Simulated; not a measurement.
# Te2S2Sm2, ωPBEh: a self-consistent calculation at fixed positions

Program: an electronic-structure code (development build), plane waves with its own PAW datasets. The cell is a known structure type with other elements put in, at an estimated volume. It was generated, and needn't be a real material.

## Input

Lengths are in Å, energies in eV and positions fractional. Keys for the starting density, mixing and convergence are left out.

```yaml
crystal:
  lattice:
    - [4.286684, 0.0, 0.0]
    - [0.0, 4.286684, 0.0]
    - [0.0, 0.0, 7.611264]
  atoms:
    - { symbol: Te, position: [0.75, 0.25, 0.0] }
    - { symbol: Te, position: [0.25, 0.75, 0.0] }
    - { symbol: S, position: [0.25, 0.25, 0.6487] }
    - { symbol: S, position: [0.75, 0.75, 0.3513] }
    - { symbol: Sm, position: [0.25, 0.25, 0.2296] }
    - { symbol: Sm, position: [0.75, 0.75, 0.7704] }
kpoints:
  mp_grid: { grid: [3, 3, 1], shift: [0, 0, 0] }
magnetization:
  spin_polarized: false
scf:
  occupations: { method: fermi_dirac }
hamiltonian:
  pseudopotentials: { kind: paw }
  xc: wpbeh
basis:
  ecutwfc: 420
```

## Result

The hybrid ran on the mesh above. Its free energy and density were then corrected to a 4×4×3 mesh, by adding the change that a PBE run showed between the two meshes.

- Free energy: -32240.5009 eV per cell, -5373.4168 eV per atom (its zero depends on the PAW datasets)
- Valence electrons: 76
- Spin: not polarised

Electrons near each atom are the smooth valence density's integral over a sphere (radii in Å: Te 1.40, S 1.32, Sm 1.40). The spheres may overlap, only waves up to 11 Å⁻¹ are summed, and the values aren't ionic charges.

| Atom | Electrons |
|---|---|
| Te 1 | 14.52 |
| Te 2 | 14.52 |
| S 3 | 5.20 |
| S 4 | 5.20 |
| Sm 5 | 13.90 |
| Sm 6 | 13.90 |

Long-wave Fourier components of the smooth valence density, as its integral over the cell times exp(-iG·r), in electrons:

| h k l | d, Å | Re | Im |
|---|---|---|---|
| 0 0 1 | 7.611 | 26.2 | 0.00 |
| 0 0 2 | 3.806 | -0.10 | 0.00 |
| 0 1 1 | 3.735 | -14.8 | 0.02 |
| 0 1 -1 | 3.735 | 14.8 | -0.02 |
| 1 0 1 | 3.735 | -14.8 | 0.02 |
| 1 0 -1 | 3.735 | 14.8 | -0.02 |
| 1 1 0 | 3.031 | -3.80 | 0.02 |
| 1 -1 0 | 3.031 | 3.82 | 0.00 |
| 0 1 2 | 2.846 | -9.00 | 0.05 |
| 0 1 -2 | 2.846 | 9.00 | -0.05 |
| 1 0 2 | 2.846 | -9.00 | 0.05 |
| 1 0 -2 | 2.846 | 9.00 | -0.05 |
| 1 1 1 | 2.816 | 18.4 | 0.03 |
| 1 1 -1 | 2.816 | 18.4 | 0.03 |

A later search on this cell and these settings reached a state 56 meV per atom lower, so the state above isn't the ground state.
